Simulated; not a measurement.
# Al2Rb2O4, r2SCAN: a self-consistent calculation at fixed positions

Program: an electronic-structure code (development build), plane waves with its own PAW datasets. The cell is a known structure type with other elements put in, then strained and with its atoms displaced. It was generated, and needn't be a real material.

## Input

Lengths are in Å, energies in eV and positions fractional. Keys for the starting density, mixing and convergence are left out.

```yaml
crystal:
  lattice:
    - [0.037284, 4.032093, 4.03912]
    - [4.177114, -0.006, 4.082404]
    - [4.191466, 4.089729, -0.020352]
  atoms:
    - { symbol: Al, position: [0.125892, 0.125878, 0.118644] }
    - { symbol: Al, position: [0.866387, 0.88348, 0.865671] }
    - { symbol: Rb, position: [0.376656, 0.378475, 0.359584] }
    - { symbol: Rb, position: [0.626083, 0.607538, 0.636178] }
    - { symbol: O, position: [0.001216, 0.992678, 0.014135] }
    - { symbol: O, position: [0.503289, 0.996566, 0.013195] }
    - { symbol: O, position: [0.01137, 0.991586, 0.484429] }
    - { symbol: O, position: [0.00433, 0.507496, 0.981421] }
kpoints:
  mp_grid: { grid: [4, 4, 4], shift: [0.0, 0.0, 0.5] }
magnetization:
  spin_polarized: false
scf:
  occupations: { method: fermi_dirac }
  lower_state_search: "off"
hamiltonian:
  pseudopotentials: { kind: paw }
  xc: r2scan
basis:
  ecutwfc: 500
```

## Result

- Free energy: -9922.4307 eV per cell, -1240.3038 eV per atom (its zero depends on the PAW datasets)
- Energy extrapolated to zero smearing: -9922.4307 eV per cell
- Valence electrons: 48
- k-points at the start of the run: 32
- Spin: not polarised

Electrons near each atom are the smooth valence density's integral over a sphere (radii in Å: Al 1.40, Rb 1.40, O 0.95). The spheres may overlap, only waves up to 11 Å⁻¹ are summed, and the values aren't ionic charges.

| Atom | Electrons |
|---|---|
| Al 1 | 4.43 |
| Al 2 | 4.06 |
| Rb 3 | 7.45 |
| Rb 4 | 7.45 |
| O 5 | 5.81 |
| O 6 | 5.85 |
| O 7 | 5.81 |
| O 8 | 5.80 |

Long-wave Fourier components of the smooth valence density, as the integral over the cell of the density times exp(-iG·r), in electrons:

| h k l | d, Å | Re | Im |
|---|---|---|---|
| 0 0 1 | 4.769 | 5.01 | -0.89 |
| 0 1 0 | 4.747 | 3.77 | 0.47 |
| 1 1 1 | 4.737 | -4.15 | -0.16 |
| 1 0 0 | 4.680 | 4.22 | -0.37 |
| 0 1 1 | 4.165 | -0.11 | -1.79 |
| 1 1 0 | 4.071 | 0.76 | 0.53 |
| 1 0 1 | 4.063 | -1.00 | 0.37 |
| 1 1 2 | 2.927 | -8.64 | -0.38 |
| 1 2 1 | 2.920 | -8.59 | -1.13 |
| 1 0 -1 | 2.903 | 8.53 | 0.03 |
| 0 1 -1 | 2.899 | 8.48 | 2.22 |
| 1 -1 0 | 2.890 | 8.44 | -1.07 |
| 2 1 1 | 2.853 | -8.34 | -1.21 |
| 1 2 2 | 2.510 | 12.1 | 1.96 |

This state isn't known to be the ground state.
